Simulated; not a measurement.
# Ga2Na2Sb4K4, a composed functional: a self-consistent calculation at fixed positions

Program: an electronic-structure code (development build), plane waves with its own PAW datasets. The cell is a known structure type with other elements put in, at an estimated volume, with no exact symmetry. It was generated, and needn't be a real material.

## Input

Lengths are in Å, energies in eV and positions fractional. Keys for the starting density, mixing and convergence are left out.

```yaml
crystal:
  lattice:
    - [-0.126357, 0.15405283, 6.7116377]
    - [7.17356131, 0.00340873, -0.13054203]
    - [3.65369383, 7.78719094, -3.24672397]
  atoms:
    - { symbol: Ga, position: [0.765274, 0.47579, 0.022006] }
    - { symbol: Ga, position: [0.221494, 0.500004, 0.00904] }
    - { symbol: Na, position: [0.260402, 0.985546, 0.016166] }
    - { symbol: Na, position: [0.771331, 0.996765, 0.989637] }
    - { symbol: Sb, position: [0.606554, 0.616824, 0.184073] }
    - { symbol: Sb, position: [0.417373, 0.378067, 0.809508] }
    - { symbol: Sb, position: [0.897568, 0.786938, 0.817046] }
    - { symbol: Sb, position: [0.067282, 0.21952, 0.151096] }
    - { symbol: K, position: [0.826516, 0.446176, 0.641255] }
    - { symbol: K, position: [0.195916, 0.587419, 0.363628] }
    - { symbol: K, position: [0.68114, 0.077677, 0.345068] }
    - { symbol: K, position: [0.338002, 0.925337, 0.640338] }
kpoints:
  mp_grid: { grid: [3, 3, 3], shift: [0.5, 0.0, 0.5] }
magnetization:
  spin_polarized: false
scf:
  occupations: { method: fermi_dirac }
  lower_state_search: "off"
hamiltonian:
  pseudopotentials: { kind: paw }
  xc: { exchange: pbe, correlation: none }
basis:
  ecutwfc: 420
```

## Result

- Free energy: -42145.4424 eV per cell, -3512.1202 eV per atom (its zero depends on the PAW datasets)
- Energy extrapolated to zero smearing: -42145.4360 eV per cell
- Valence electrons: 140
- k-points at the start of the run: 14
- Spin: not polarised

Electrons near each atom are the smooth valence density's integral over a sphere (radii in Å: Ga 1.40, Na 1.40, Sb 1.40, K 1.40). The spheres may overlap, only waves up to 11 Å⁻¹ are summed, and the values aren't ionic charges.

| Atom | Electrons |
|---|---|
| Ga 1 | 12.24 |
| Ga 2 | 12.15 |
| Na 3 | 8.35 |
| Na 4 | 8.39 |
| Sb 5 | 13.23 |
| Sb 6 | 13.17 |
| Sb 7 | 13.29 |
| Sb 8 | 13.45 |
| K 9 | 7.85 |
| K 10 | 7.83 |
| K 11 | 7.82 |
| K 12 | 7.82 |

Long-wave Fourier components of the smooth valence density, as the integral over the cell of the density times exp(-iG·r), in electrons:

| h k l | d, Å | Re | Im |
|---|---|---|---|
| 0 0 1 | 7.856 | 45.4 | -1.24 |
| 0 1 1 | 6.528 | -17.5 | -2.27 |
| 0 1 0 | 6.517 | -21.2 | -0.01 |
| 1 0 0 | 6.269 | 3.37 | 4.25 |
| 1 0 -1 | 6.067 | 5.43 | 2.74 |
| 1 -1 -1 | 4.990 | -3.81 | -1.31 |
| 1 1 0 | 4.808 | -2.14 | -1.25 |
| 1 -1 0 | 4.274 | 13.1 | 0.29 |
| 0 1 2 | 4.234 | -5.36 | 0.94 |
| 0 1 -1 | 4.225 | -3.62 | -5.20 |
| 1 0 1 | 4.221 | 7.71 | 0.41 |
| 1 1 1 | 4.165 | -22.9 | -5.49 |
| 1 -1 -2 | 4.152 | -20.7 | 2.39 |
| 1 1 -1 | 4.041 | 18.8 | 0.73 |

This state isn't known to be the ground state.
